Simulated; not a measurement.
# S3Ru3Ge3, RPBE: a self-consistent calculation at fixed positions

Program: an electronic-structure code (development build), plane waves with its own PAW datasets. The cell is a known structure type with other elements put in, at an estimated volume. It was generated, and needn't be a real material.

## Input

Lengths are in Å, energies in eV and positions fractional. Keys for the starting density, mixing and convergence are left out.

```yaml
crystal:
  lattice:
    - [6.79209464, 0.0, 0.0]
    - [-3.39604682, 5.88213027, 0.0]
    - [0.0, 0.0, 3.77096272]
  atoms:
    - { symbol: S, position: [0.582, 0.0, 0.5] }
    - { symbol: S, position: [0.418, 0.418, 0.5] }
    - { symbol: S, position: [0.0, 0.582, 0.5] }
    - { symbol: Ru, position: [0.252, 0.0, 0.0] }
    - { symbol: Ru, position: [0.748, 0.748, 0.0] }
    - { symbol: Ru, position: [0.0, 0.252, 0.0] }
    - { symbol: Ge, position: [0.3333, 0.6667, 0.0] }
    - { symbol: Ge, position: [0.6667, 0.3333, 0.0] }
    - { symbol: Ge, position: [0.0, 0.0, 0.5] }
kpoints:
  mp_grid: { grid: [3, 3, 5], shift: [0.0, 0.0, 0.5] }
magnetization:
  spin_polarized: false
scf:
  occupations: { method: fermi_dirac }
  lower_state_search: "off"
hamiltonian:
  pseudopotentials: { kind: paw }
  xc: rpbe
basis:
  ecutwfc: 420
```

## Result

- Free energy: -33272.4306 eV per cell, -3696.9367 eV per atom (its zero depends on the PAW datasets)
- Energy extrapolated to zero smearing: -33272.2585 eV per cell
- Valence electrons: 108
- k-points at the start of the run: 12
- Spin: not polarised

Electrons near each atom are the smooth valence density's integral over a sphere (radii in Å: S 1.32, Ru 1.40, Ge 1.40). The spheres may overlap, only waves up to 11 Å⁻¹ are summed, and the values aren't ionic charges.

| Atom | Electrons |
|---|---|
| S 1 | 5.10 |
| S 2 | 5.10 |
| S 3 | 5.10 |
| Ru 4 | 15.06 |
| Ru 5 | 15.06 |
| Ru 6 | 15.06 |
| Ge 7 | 12.90 |
| Ge 8 | 12.90 |
| Ge 9 | 13.28 |

Long-wave Fourier components of the smooth valence density, as its integral over the cell times exp(-iG·r), in electrons:

| h k l | d, Å | Re | Im |
|---|---|---|---|
| 0 1 0 | 5.882 | 10.0 | 0.00 |
| 1 0 0 | 5.882 | 10.0 | 0.00 |
| 1 -1 0 | 5.882 | 9.99 | 0.00 |
| 0 0 1 | 3.771 | 34.7 | 0.00 |
| 1 1 0 | 3.396 | 16.0 | -15.9 |
| 1 -2 0 | 3.396 | 16.0 | -15.9 |
| 2 -1 0 | 3.396 | 16.0 | 15.9 |
| 0 1 1 | 3.175 | -7.85 | 0.00 |
| 0 1 -1 | 3.175 | -7.85 | 0.00 |
| 1 0 1 | 3.175 | -7.85 | 0.00 |
| 1 0 -1 | 3.175 | -7.85 | 0.00 |
| 1 -1 1 | 3.175 | -7.86 | 0.00 |
| 1 -1 -1 | 3.175 | -7.86 | 0.00 |
| 0 2 0 | 2.941 | -4.44 | 0.00 |

This state isn't known to be the ground state.
